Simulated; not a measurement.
# Ba2CuBrO2, a composed functional: a self-consistent calculation at fixed positions

Program: an electronic-structure code (development build), plane waves with its own PAW datasets. The cell is strained, with displaced atoms. It was generated, and needn't be a real material.

## Input

Lengths are in Å, energies in eV and positions fractional. Keys for the starting density, mixing and convergence are left out.

```yaml
crystal:
  lattice:
    - [4.37252, 0.165895, 0.030085]
    - [-2.042591, 3.640929, -0.005021]
    - [-2.06946, 1.18485, 9.844916]
  atoms:
    - { symbol: Ba, position: [0.769475, 0.252753, 0.240496] }
    - { symbol: Ba, position: [0.281009, 0.761725, 0.751179] }
    - { symbol: Cu, position: [0.523889, 0.500102, 0.502178], spin: 1.0 }
    - { symbol: Br, position: [0.0177, 0.000792, 0.001288] }
    - { symbol: O, position: [0.425694, 0.567331, 0.31289] }
    - { symbol: O, position: [0.528695, 0.42991, 0.687853] }
kpoints:
  mp_grid: { grid: [3, 3, 1], shift: [0, 0, 0] }
magnetization:
  spin_polarized: true
scf:
  occupations: { method: fermi_dirac }
hamiltonian:
  pseudopotentials: { kind: paw }
  xc: { exchange: pbe, correlation: pbe, exx: { coeff: 0.102 } }
basis:
  ecutwfc: 420
```

## Result

The hybrid ran on the mesh above. Its free energy and density were then corrected to a 5×5×2 mesh, by adding the change that a PBE run showed between the two meshes.

- Free energy: -22452.8718 eV per cell, -3742.1453 eV per atom (its zero depends on the PAW datasets)
- Valence electrons: 58
- k-points at the start of the run: 5
- Spin: collinear, with every site's spin moment under 0.01 μB

Electrons near each atom are the smooth valence density's integral over a sphere (radii in Å: Ba 1.40, Cu 1.40, Br 1.40, O 0.95). The spheres may overlap, only waves up to 11 Å⁻¹ are summed, and the values aren't ionic charges.

| Atom | Electrons |
|---|---|
| Ba 1 | 7.38 |
| Ba 2 | 7.43 |
| Cu 3 | 18.93 |
| Br 4 | 6.13 |
| O 5 | 5.63 |
| O 6 | 5.68 |

Long-wave Fourier components of the smooth valence density, as its integral over the cell times exp(-iG·r), in electrons:

| h k l | d, Å | Re | Im |
|---|---|---|---|
| 0 0 1 | 9.856 | -15.9 | 0.22 |
| 0 0 2 | 4.928 | 1.48 | -1.16 |
| 1 0 0 | 3.868 | -21.8 | 0.54 |
| 1 0 -1 | 3.752 | 16.9 | 0.17 |
| 0 1 0 | 3.685 | -20.9 | -0.09 |
| 1 -1 -1 | 3.611 | -21.1 | 0.51 |
| 0 1 1 | 3.608 | 17.7 | -0.05 |
| 1 -1 0 | 3.544 | 17.4 | -0.74 |
| 1 0 1 | 3.466 | 28.2 | -3.98 |
| 0 1 -1 | 3.314 | 26.4 | -0.37 |
| 0 0 3 | 3.285 | -3.58 | 0.40 |
| 1 -1 -2 | 3.256 | 25.8 | -3.45 |
| 1 0 -2 | 3.231 | -7.59 | 2.24 |
| 0 1 2 | 3.153 | -9.09 | 0.36 |

This state isn't known to be the ground state.
